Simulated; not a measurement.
# BaNiY2O4B, PBE: a self-consistent calculation at fixed positions

Program: an electronic-structure code (development build), plane waves with its own PAW datasets. The cell is a crystal's, with a point defect. It was generated, and needn't be a real material.

## Input

Lengths are in Å, energies in eV and positions fractional. Keys for the starting density, mixing and convergence are left out.

```yaml
crystal:
  lattice:
    - [-0.006207, 5.679726, -0.00282]
    - [3.731449, -0.00405, -0.006578]
    - [1.872518, 2.840606, -5.606477]
  atoms:
    - { symbol: Ba, position: [0.001771, 0.003714, 0.000211] }
    - { symbol: Ni, position: [0.500779, 0.496353, 0.004277] }
    - { symbol: "Y", position: [0.702472, 0.207663, 0.608282] }
    - { symbol: "Y", position: [0.299928, 0.803208, 0.403488] }
    - { symbol: O, position: [0.106243, 0.342164, 0.299926] }
    - { symbol: B, position: [0.597566, 0.346629, 0.294295] }
    - { symbol: O, position: [0.887078, 0.639419, 0.703948] }
    - { symbol: O, position: [0.407797, 0.656152, 0.707778] }
    - { symbol: O, position: [0.50332, 0.9941, 0.999994] }
kpoints:
  mp_grid: { grid: [4, 5, 3], shift: [0.0, 0.5, 0.0] }
magnetization:
  spin_polarized: false
scf:
  occupations: { method: fermi_dirac }
  lower_state_search: "off"
hamiltonian:
  pseudopotentials: { kind: paw }
  xc: pbe
basis:
  ecutwfc: 420
```

## Result

- Free energy: -21918.1039 eV per cell, -2435.3449 eV per atom (its zero depends on the PAW datasets)
- Energy extrapolated to zero smearing: -21918.0263 eV per cell
- Valence electrons: 77
- k-points at the start of the run: 31
- Spin: not polarised

Electrons near each atom are the smooth valence density's integral over a sphere (radii in Å: Ba 1.40, Ni 1.38, Y 1.40, O 0.95, B 1.15). The spheres may overlap, only waves up to 11 Å⁻¹ are summed, and the values aren't ionic charges.

| Atom | Electrons |
|---|---|
| Ba 1 | 7.43 |
| Ni 2 | 18.33 |
| Y 3 | 9.22 |
| Y 4 | 9.24 |
| O 5 | 5.65 |
| B 6 | 2.76 |
| O 7 | 5.68 |
| O 8 | 5.67 |
| O 9 | 5.81 |

Long-wave Fourier components of the smooth valence density, as its integral over the cell times exp(-iG·r), in electrons:

| h k l | d, Å | Re | Im |
|---|---|---|---|
| 0 0 1 | 5.602 | 9.84 | 3.11 |
| 1 0 1 | 5.068 | -23.5 | -1.44 |
| 1 0 0 | 5.064 | -18.0 | -1.28 |
| 0 1 1 | 3.544 | -11.1 | -2.84 |
| 0 1 0 | 3.537 | -11.0 | 1.95 |
| 1 0 2 | 3.122 | -5.37 | 2.87 |
| 1 -1 0 | 3.122 | 2.19 | 2.73 |
| 1 0 -1 | 3.119 | -4.07 | 3.00 |
| 1 1 1 | 3.115 | 2.99 | 3.65 |
| 2 0 1 | 2.840 | 16.1 | -1.01 |
| 0 0 2 | 2.801 | 11.2 | -2.22 |
| 1 -1 -1 | 2.730 | 16.1 | 0.18 |
| 1 1 2 | 2.727 | 21.4 | -1.40 |
| 1 -1 1 | 2.724 | 21.8 | -1.70 |

This state isn't known to be the ground state.
